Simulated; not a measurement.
# O4Os2, r2SCAN: a self-consistent calculation at fixed positions

Program: an electronic-structure code (development build), plane waves with its own PAW datasets. The cell is strained, with displaced atoms. It was generated, and needn't be a real material.

## Input

Lengths are in Å, energies in eV and positions fractional. Keys for the starting density, mixing and convergence are left out.

```yaml
crystal:
  lattice:
    - [4.327293, -0.021207, -0.035762]
    - [-0.021207, 4.626415, -0.000799]
    - [-0.025292, -0.000565, 3.26703]
  atoms:
    - { symbol: O, position: [0.321147, 0.30376, 0.024531] }
    - { symbol: O, position: [0.184185, 0.799234, 0.420138] }
    - { symbol: O, position: [0.698937, 0.656758, 0.935757] }
    - { symbol: O, position: [0.790145, 0.15414, 0.492152] }
    - { symbol: Os, position: [0.019794, 0.999223, 0.96425] }
    - { symbol: Os, position: [0.479346, 0.520106, 0.534581] }
kpoints:
  mp_grid: { grid: [4, 4, 6], shift: [0.5, 0.0, 0.0] }
magnetization:
  spin_polarized: false
scf:
  occupations: { method: fermi_dirac, width: 0.1293 }
  lower_state_search: "off"
hamiltonian:
  pseudopotentials: { kind: paw }
  xc: r2scan
basis:
  ecutwfc: 500
```

## Result

- Free energy: -25063.4898 eV per cell, -4177.2483 eV per atom (its zero depends on the PAW datasets)
- Energy extrapolated to zero smearing: -25063.4133 eV per cell
- Valence electrons: 56
- k-points at the start of the run: 48
- Spin: not polarised

Electrons near each atom are the smooth valence density's integral over a sphere (radii in Å: O 0.95, Os 1.40). The spheres may overlap, only waves up to 11 Å⁻¹ are summed, and the values aren't ionic charges.

| Atom | Electrons |
|---|---|
| O 1 | 5.82 |
| O 2 | 5.88 |
| O 3 | 5.90 |
| O 4 | 5.71 |
| Os 5 | 15.35 |
| Os 6 | 15.73 |

Long-wave Fourier components of the smooth valence density, as the integral over the cell of the density times exp(-iG·r), in electrons:

| h k l | d, Å | Re | Im |
|---|---|---|---|
| 0 1 0 | 4.626 | 0.07 | 1.63 |
| 1 0 0 | 4.327 | -0.46 | -2.42 |
| 0 0 1 | 3.267 | 0.15 | 2.90 |
| 1 -1 0 | 3.175 | 20.9 | -0.04 |
| 1 1 0 | 3.145 | 21.3 | 0.59 |
| 0 1 -1 | 2.669 | 9.06 | -0.34 |
| 0 1 1 | 2.668 | 8.12 | -2.98 |
| 1 0 -1 | 2.627 | 12.9 | 0.28 |
| 1 0 1 | 2.587 | 6.44 | -1.70 |
| 0 2 0 | 2.313 | 4.57 | -3.90 |
| 1 -1 -1 | 2.290 | 12.2 | -9.32 |
| 1 1 -1 | 2.279 | -12.6 | -2.87 |
| 1 -1 1 | 2.264 | 10.3 | 0.69 |
| 1 1 1 | 2.252 | -8.80 | -1.91 |

This state isn't known to be the ground state.
